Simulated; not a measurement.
# Re4Zr2, r2SCAN: a self-consistent calculation at fixed positions

Program: an electronic-structure code (development build), plane waves with its own PAW datasets. The cell is a known structure type with other elements put in, at an estimated volume. It was generated, and needn't be a real material.

## Input

Lengths are in Å, energies in eV and positions fractional. Keys for the starting density, mixing and convergence are left out.

```yaml
crystal:
  lattice:
    - [3.541671, 0.0, 0.0]
    - [1.770836, -6.998196, 0.0]
    - [0.0, 0.0, -3.514847]
  atoms:
    - { symbol: Re, position: [0.75, 0.5, 0.75] }
    - { symbol: Re, position: [0.25, 0.5, 0.25] }
    - { symbol: Zr, position: [0.106, 0.788, 0.75] }
    - { symbol: Zr, position: [0.894, 0.212, 0.25] }
    - { symbol: Re, position: [0.441, 0.118, 0.75] }
    - { symbol: Re, position: [0.559, 0.882, 0.25] }
kpoints:
  mp_grid: { grid: [5, 3, 5], shift: [0.5, 0.0, 0.0] }
magnetization:
  spin_polarized: false
scf:
  occupations: { method: fermi_dirac, width: 0.0388 }
  lower_state_search: "off"
hamiltonian:
  pseudopotentials: { kind: paw }
  xc: r2scan
basis:
  ecutwfc: 500
```

## Result

- Free energy: -51906.8007 eV per cell, -8651.1335 eV per atom (its zero depends on the PAW datasets)
- Energy extrapolated to zero smearing: -51906.7876 eV per cell
- Valence electrons: 84
- k-points at the start of the run: 24
- Spin: not polarised

Electrons near each atom are the smooth valence density's integral over a sphere (radii in Å: Re 1.40, Zr 1.40). The spheres may overlap, only waves up to 11 Å⁻¹ are summed, and the values aren't ionic charges.

| Atom | Electrons |
|---|---|
| Re 1 | 14.39 |
| Re 2 | 14.39 |
| Zr 3 | 10.98 |
| Zr 4 | 10.98 |
| Re 5 | 14.41 |
| Re 6 | 14.41 |

Long-wave Fourier components of the smooth valence density, as its integral over the cell times exp(-iG·r), in electrons:

| h k l | d, Å | Re | Im |
|---|---|---|---|
| 0 1 0 | 6.998 | -2.05 | 0.00 |
| 0 2 0 | 3.499 | 8.36 | 0.00 |
| 1 1 0 | 3.433 | -6.66 | 0.00 |
| 1 0 0 | 3.433 | -6.66 | 0.00 |
| 0 1 1 | 3.141 | -0.61 | 0.00 |
| 0 1 -1 | 3.141 | 0.61 | 0.00 |
| 1 2 0 | 2.821 | -11.6 | 0.00 |
| 1 -1 0 | 2.821 | -11.6 | 0.00 |
| 0 2 1 | 2.480 | 8.84 | 0.00 |
| 0 2 -1 | 2.480 | -8.84 | 0.00 |
| 1 0 1 | 2.456 | -2.63 | 0.00 |
| 1 0 -1 | 2.456 | 2.63 | 0.00 |
| 1 1 1 | 2.456 | 2.63 | 0.00 |
| 1 1 -1 | 2.456 | -2.63 | 0.00 |

This state isn't known to be the ground state.
